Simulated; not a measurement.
# Lu2Co4, r2SCAN: a self-consistent calculation at fixed positions

Program: an electronic-structure code (development build), plane waves with its own PAW datasets. The cell is strained, with displaced atoms. It was generated, and needn't be a real material.

## Input

Lengths are in Å, energies in eV and positions fractional. Keys for the starting density, mixing and convergence are left out.

```yaml
crystal:
  lattice:
    - [-0.148343, 3.437058, 3.552302]
    - [3.436968, -0.132692, 3.53665]
    - [3.387323, 3.371762, -0.083047]
  atoms:
    - { symbol: Lu, position: [0.998122, 0.966964, 0.012868] }
    - { symbol: Lu, position: [0.22763, 0.250986, 0.291663] }
    - { symbol: Co, position: [0.580369, 0.680302, 0.593638] }
    - { symbol: Co, position: [0.169141, 0.604708, 0.622861] }
    - { symbol: Co, position: [0.632724, 0.586718, 0.155333] }
    - { symbol: Co, position: [0.611552, 0.202947, 0.597626] }
kpoints:
  mp_grid: { grid: [4, 5, 5], shift: [0.0, 0.0, 0.0] }
magnetization:
  spin_polarized: false
scf:
  occupations: { method: fermi_dirac }
  lower_state_search: "off"
hamiltonian:
  pseudopotentials: { kind: paw }
  xc: r2scan
basis:
  ecutwfc: 500
```

## Result

- Free energy: -50012.4587 eV per cell, -8335.4098 eV per atom (its zero depends on the PAW datasets)
- Energy extrapolated to zero smearing: -50012.3454 eV per cell
- Valence electrons: 118
- k-points at the start of the run: 51
- Spin: not polarised

Electrons near each atom are the smooth valence density's integral over a sphere (radii in Å: Lu 1.40, Co 1.39). The spheres may overlap, only waves up to 11 Å⁻¹ are summed, and the values aren't ionic charges.

| Atom | Electrons |
|---|---|
| Lu 1 | 23.08 |
| Lu 2 | 23.21 |
| Co 3 | 17.19 |
| Co 4 | 17.20 |
| Co 5 | 17.19 |
| Co 6 | 17.30 |

Long-wave Fourier components of the smooth valence density, as the integral over the cell of the density times exp(-iG·r), in electrons:

| h k l | d, Å | Re | Im |
|---|---|---|---|
| 1 0 0 | 4.145 | -3.41 | -5.31 |
| 0 1 0 | 4.122 | -6.12 | -0.36 |
| 0 0 1 | 4.039 | -11.2 | -6.55 |
| 1 1 1 | 3.915 | -2.75 | 7.44 |
| 1 1 0 | 3.584 | 8.86 | 0.60 |
| 0 1 1 | 3.481 | 3.92 | 6.89 |
| 1 0 1 | 3.466 | 16.5 | 2.09 |
| 1 0 -1 | 2.534 | 30.0 | 9.07 |
| 1 -1 0 | 2.530 | 30.3 | 1.00 |
| 0 1 -1 | 2.517 | 31.2 | 5.87 |
| 2 1 1 | 2.467 | 31.7 | 0.28 |
| 1 2 1 | 2.462 | 31.8 | 15.6 |
| 1 1 2 | 2.389 | 28.9 | -8.22 |
| 1 1 -1 | 2.167 | 30.5 | -22.0 |

This state isn't known to be the ground state. Spin polarisation was switched off, and a magnetic state may lie much lower.
